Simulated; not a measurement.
# V2I2Cl6, PBE: a self-consistent calculation at fixed positions

Program: an electronic-structure code (development build), plane waves with its own PAW datasets. The cell is a known structure type with other elements put in, at an estimated volume. It was generated, and needn't be a real material.

## Input

Lengths are in Å, energies in eV and positions fractional. Keys for the starting density, mixing and convergence are left out.

```yaml
crystal:
  lattice:
    - [7.078508, 0.0, 0.0]
    - [-3.539254, 6.130172, 0.0]
    - [0.0, 0.0, 6.000679]
  atoms:
    - { symbol: V, position: [0.0, 0.0, 0.0] }
    - { symbol: V, position: [0.0, 0.0, 0.5] }
    - { symbol: I, position: [0.3333, 0.6667, 0.75] }
    - { symbol: I, position: [0.6666, 0.3333, 0.25] }
    - { symbol: Cl, position: [0.1666, 0.3332, 0.25] }
    - { symbol: Cl, position: [0.8334, 0.1666, 0.75] }
    - { symbol: Cl, position: [0.6668, 0.8334, 0.25] }
    - { symbol: Cl, position: [0.8334, 0.6668, 0.75] }
    - { symbol: Cl, position: [0.1666, 0.8334, 0.25] }
    - { symbol: Cl, position: [0.3332, 0.1666, 0.75] }
kpoints:
  mp_grid: { grid: [3, 3, 3], shift: [0.0, 0.0, 0.5] }
magnetization:
  spin_polarized: false
scf:
  occupations: { method: gaussian, width: 0.0217 }
  lower_state_search: "off"
hamiltonian:
  pseudopotentials: { kind: paw }
  xc: pbe
basis:
  ecutwfc: 420
```

## Result

- Free energy: -27332.8324 eV per cell, -2733.2832 eV per atom (its zero depends on the PAW datasets)
- Energy extrapolated to zero smearing: -27332.8273 eV per cell
- Valence electrons: 102
- k-points at the start of the run: 8
- Spin: not polarised

Electrons near each atom are the smooth valence density's integral over a sphere (radii in Å: V 1.40, I 1.40, Cl 1.28). The spheres may overlap, only waves up to 11 Å⁻¹ are summed, and the values aren't ionic charges.

| Atom | Electrons |
|---|---|
| V 1 | 11.77 |
| V 2 | 11.77 |
| I 3 | 14.96 |
| I 4 | 14.96 |
| Cl 5 | 6.11 |
| Cl 6 | 6.11 |
| Cl 7 | 6.11 |
| Cl 8 | 6.11 |
| Cl 9 | 6.11 |
| Cl 10 | 6.11 |

Long-wave Fourier components of the smooth valence density, as its integral over the cell times exp(-iG·r), in electrons:

| h k l | d, Å | Re | Im |
|---|---|---|---|
| 0 1 0 | 6.130 | 13.7 | 0.00 |
| 1 0 0 | 6.130 | 13.7 | 0.00 |
| 1 -1 0 | 6.130 | 13.7 | 0.00 |
| 0 1 1 | 4.288 | -13.8 | 0.00 |
| 0 1 -1 | 4.288 | 13.8 | 0.00 |
| 1 0 1 | 4.288 | 13.8 | 0.01 |
| 1 0 -1 | 4.288 | -13.8 | -0.01 |
| 1 -1 1 | 4.288 | -13.8 | -0.01 |
| 1 -1 -1 | 4.288 | 13.8 | 0.01 |
| 1 1 0 | 3.539 | 32.7 | 0.01 |
| 1 -2 0 | 3.539 | 32.7 | 0.01 |
| 2 -1 0 | 3.539 | 32.7 | 0.01 |
| 0 2 0 | 3.065 | -4.19 | 0.00 |
| 2 0 0 | 3.065 | -4.18 | -0.01 |

This state isn't known to be the ground state.
